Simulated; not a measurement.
# F6CrRb2K, r2SCAN +U: a self-consistent calculation at fixed positions

Program: an electronic-structure code (development build), plane waves with its own PAW datasets. The cell is a known structure type with other elements put in, at an estimated volume. It was generated, and needn't be a real material.

## Input

Lengths are in Å, energies in eV and positions fractional. Keys for the starting density, mixing and convergence are left out.

```yaml
crystal:
  lattice:
    - [0.0, 4.473057, 4.473057]
    - [4.473057, 0.0, 4.473057]
    - [4.473057, 4.473057, 0.0]
  atoms:
    - { symbol: F, position: [0.7807, 0.2193, 0.2193] }
    - { symbol: F, position: [0.2193, 0.7807, 0.2193] }
    - { symbol: F, position: [0.2193, 0.7807, 0.7807] }
    - { symbol: F, position: [0.7807, 0.2193, 0.7807] }
    - { symbol: F, position: [0.2193, 0.2193, 0.7807] }
    - { symbol: F, position: [0.7807, 0.7807, 0.2193] }
    - { symbol: Cr, position: [0.0, 0.0, 0.0] }
    - { symbol: Rb, position: [0.25, 0.25, 0.25] }
    - { symbol: Rb, position: [0.75, 0.75, 0.75] }
    - { symbol: K, position: [0.5, 0.5, 0.5] }
kpoints:
  mp_grid: { grid: [4, 4, 4], shift: [0.0, 0.0, 0.0] }
magnetization:
  spin_polarized: true
scf:
  occupations: { method: fermi_dirac }
hamiltonian:
  pseudopotentials: { kind: paw }
  xc: r2scan
  hubbard:
    projectors: all-electron-ortho-atomic
    sites:
      - { species: Cr, l: d, u_eff: 3.16 }
      - { species: F, l: p, u_eff: 0.0 }
    v: [{ species: [Cr, F], l: [d, p], v: 1.27, r_cut: 2.354 }]
basis:
  ecutwfc: 500
```

## Result

- Free energy: -16353.0895 eV per cell, -1635.3090 eV per atom (its zero depends on the PAW datasets)
- Energy extrapolated to zero smearing: -16353.0895 eV per cell
- Valence electrons: 83
- k-points at the start of the run: 8
- Spin: collinear
- Total spin moment of the cell: about 3.0 μB

Electrons near each atom are the smooth valence density's integral over a sphere (radii in Å: F 0.96, Cr 1.40, Rb 1.40, K 1.40). The spheres may overlap, only waves up to 11 Å⁻¹ are summed, and the values aren't ionic charges. The spin moments are the program's own, from other spheres that don't overlap.

| Atom | Electrons | Spin moment, μB |
|---|---|---|
| F 1 | 6.74 | 0.01 |
| F 2 | 6.74 | 0.01 |
| F 3 | 6.74 | 0.01 |
| F 4 | 6.74 | 0.01 |
| F 5 | 6.74 | 0.01 |
| F 6 | 6.74 | 0.01 |
| Cr 7 | 13.80 | 2.45 |
| Rb 8 | 7.44 | 0.00 |
| Rb 9 | 7.44 | 0.00 |
| K 10 | 7.92 | 0.00 |

Long-wave Fourier components of the smooth valence density, as its integral over the cell times exp(-iG·r), in electrons:

| h k l | d, Å | Re | Im |
|---|---|---|---|
| 0 0 1 | 5.165 | 12.2 | 0.00 |
| 0 1 0 | 5.165 | 12.2 | 0.00 |
| 1 0 0 | 5.165 | 12.2 | 0.00 |
| 1 1 1 | 5.165 | 12.2 | 0.00 |
| 0 1 1 | 4.473 | 19.4 | 0.00 |
| 1 0 1 | 4.473 | 19.4 | 0.00 |
| 1 1 0 | 4.473 | 19.4 | 0.00 |
| 0 1 -1 | 3.163 | 13.9 | 0.00 |
| 1 0 -1 | 3.163 | 13.9 | 0.00 |
| 1 1 2 | 3.163 | 13.9 | 0.00 |
| 1 2 1 | 3.163 | 13.9 | 0.00 |
| 1 -1 0 | 3.163 | 13.9 | 0.00 |
| 2 1 1 | 3.163 | 13.9 | 0.00 |
| 0 1 2 | 2.697 | 2.27 | 0.00 |

This state isn't known to be the ground state.
